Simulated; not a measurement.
# NMg2Li2Ga2, PBEsol: a self-consistent calculation at fixed positions

Program: an electronic-structure code (development build), plane waves with its own PAW datasets. The cell is a known structure type with other elements put in, at an estimated volume. It was generated, and needn't be a real material.

## Input

Lengths are in Å, energies in eV and positions fractional. Keys for the starting density, mixing and convergence are left out.

```yaml
crystal:
  lattice:
    - [4.220939, 0.0, 0.0]
    - [-2.11047, 3.655442, 0.0]
    - [0.0, -2.436958, 7.983164]
  atoms:
    - { symbol: "N", position: [0.0, 0.0, 0.0] }
    - { symbol: Mg, position: [0.86435, 0.7287, 0.59305] }
    - { symbol: Mg, position: [0.13565, 0.2713, 0.40695] }
    - { symbol: Li, position: [0.4296, 0.8592, 0.2888] }
    - { symbol: Li, position: [0.5704, 0.1408, 0.7112] }
    - { symbol: Ga, position: [0.75706, 0.51412, 0.27118] }
    - { symbol: Ga, position: [0.24294, 0.48588, 0.72882] }
kpoints:
  mp_grid: { grid: [5, 5, 3], shift: [0.0, 0.5, 0.5] }
magnetization:
  spin_polarized: false
scf:
  occupations: { method: fermi_dirac, width: 0.0107 }
  lower_state_search: "off"
hamiltonian:
  pseudopotentials: { kind: paw }
  xc: pbesol
basis:
  ecutwfc: 420
```

## Result

- Free energy: -12088.4862 eV per cell, -1726.9266 eV per atom (its zero depends on the PAW datasets)
- Energy extrapolated to zero smearing: -12088.4848 eV per cell
- Valence electrons: 57
- k-points at the start of the run: 24
- Spin: not polarised

Electrons near each atom are the smooth valence density's integral over a sphere (radii in Å: N 1.02, Mg 1.40, Li 1.40, Ga 1.40). The spheres may overlap, only waves up to 11 Å⁻¹ are summed, and the values aren't ionic charges.

| Atom | Electrons |
|---|---|
| N 1 | 4.12 |
| Mg 2 | 9.29 |
| Mg 3 | 9.29 |
| Li 4 | 3.01 |
| Li 5 | 3.01 |
| Ga 6 | 12.05 |
| Ga 7 | 12.05 |

Long-wave Fourier components of the smooth valence density, as its integral over the cell times exp(-iG·r), in electrons:

| h k l | d, Å | Re | Im |
|---|---|---|---|
| 0 0 1 | 7.983 | -15.3 | 0.00 |
| 0 0 2 | 3.992 | -13.4 | 0.00 |
| 1 0 0 | 3.614 | 11.1 | 0.00 |
| 1 -1 0 | 3.614 | 11.1 | 0.00 |
| 0 1 -1 | 3.614 | 11.1 | 0.00 |
| 1 0 -1 | 3.496 | -15.2 | 0.00 |
| 1 -1 1 | 3.496 | -15.2 | 0.00 |
| 0 1 0 | 3.496 | -15.3 | 0.00 |
| 1 0 1 | 3.120 | 6.92 | 0.00 |
| 1 -1 -1 | 3.120 | 6.92 | 0.00 |
| 0 1 -2 | 3.120 | 6.94 | 0.00 |
| 1 0 -2 | 2.906 | 3.23 | 0.00 |
| 1 -1 2 | 2.906 | 3.23 | 0.00 |
| 0 1 1 | 2.906 | 3.24 | 0.00 |

This state isn't known to be the ground state.
